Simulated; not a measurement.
# HSiGaCa, a composed functional: a self-consistent calculation at fixed positions

Program: an electronic-structure code (development build), plane waves with its own PAW datasets. The cell matches entry 4124017 of the Crystallography Open Database, at 1.046 times its volume per atom.

## Input

Lengths are in Å, energies in eV and positions fractional. Keys for the starting density, mixing and convergence are left out.

```yaml
crystal:
  lattice:
    - [4.152797, 0.0, 0.0]
    - [-2.076398, 3.596431, 0.0]
    - [0.0, 0.0, 4.834626]
  atoms:
    - { symbol: H, position: [0.6667, 0.3333, 0.925] }
    - { symbol: Si, position: [0.3333, 0.6667, 0.4337] }
    - { symbol: Ga, position: [0.6667, 0.3333, 0.5568] }
    - { symbol: Ca, position: [0.0, 0.0, 0.0] }
kpoints:
  mp_grid: { grid: [5, 5, 4], shift: [0.0, 0.0, 0.5] }
magnetization:
  spin_polarized: false
scf:
  occupations: { method: gaussian, width: 0.2768 }
  lower_state_search: "off"
hamiltonian:
  pseudopotentials: { kind: paw }
  xc: { exchange: rpbe, correlation: vwn5 }
basis:
  ecutwfc: 420
```

## Result

- Free energy: -6337.3607 eV per cell, -1584.3402 eV per atom (its zero depends on the PAW datasets)
- Energy extrapolated to zero smearing: -6337.3603 eV per cell
- Valence electrons: 28
- k-points at the start of the run: 30
- Spin: not polarised

Electrons near each atom are the smooth valence density's integral over a sphere (radii in Å: H 0.66, Si 1.40, Ga 1.40, Ca 1.40). The spheres may overlap, only waves up to 11 Å⁻¹ are summed, and the values aren't ionic charges.

| Atom | Electrons |
|---|---|
| H 1 | 0.71 |
| Si 2 | 3.43 |
| Ga 3 | 12.27 |
| Ca 4 | 8.40 |

Long-wave Fourier components of the smooth valence density, as its integral over the cell times exp(-iG·r), in electrons:

| h k l | d, Å | Re | Im |
|---|---|---|---|
| 0 0 1 | 4.835 | -4.32 | 3.21 |
| 0 1 0 | 3.596 | 0.06 | -7.80 |
| 1 0 0 | 3.596 | 0.06 | 7.80 |
| 1 -1 0 | 3.596 | 0.06 | -7.79 |
| 0 1 1 | 2.886 | 13.1 | 4.38 |
| 0 1 -1 | 2.886 | 6.36 | 7.38 |
| 1 0 1 | 2.886 | 6.36 | -7.38 |
| 1 0 -1 | 2.886 | 13.1 | -4.38 |
| 1 -1 1 | 2.886 | 13.1 | 4.38 |
| 1 -1 -1 | 2.886 | 6.36 | 7.38 |
| 0 0 2 | 2.417 | 11.3 | -4.45 |
| 1 1 0 | 2.076 | 11.5 | 0.00 |
| 1 -2 0 | 2.076 | 11.5 | 0.00 |
| 2 -1 0 | 2.076 | 11.5 | 0.00 |

This state isn't known to be the ground state.
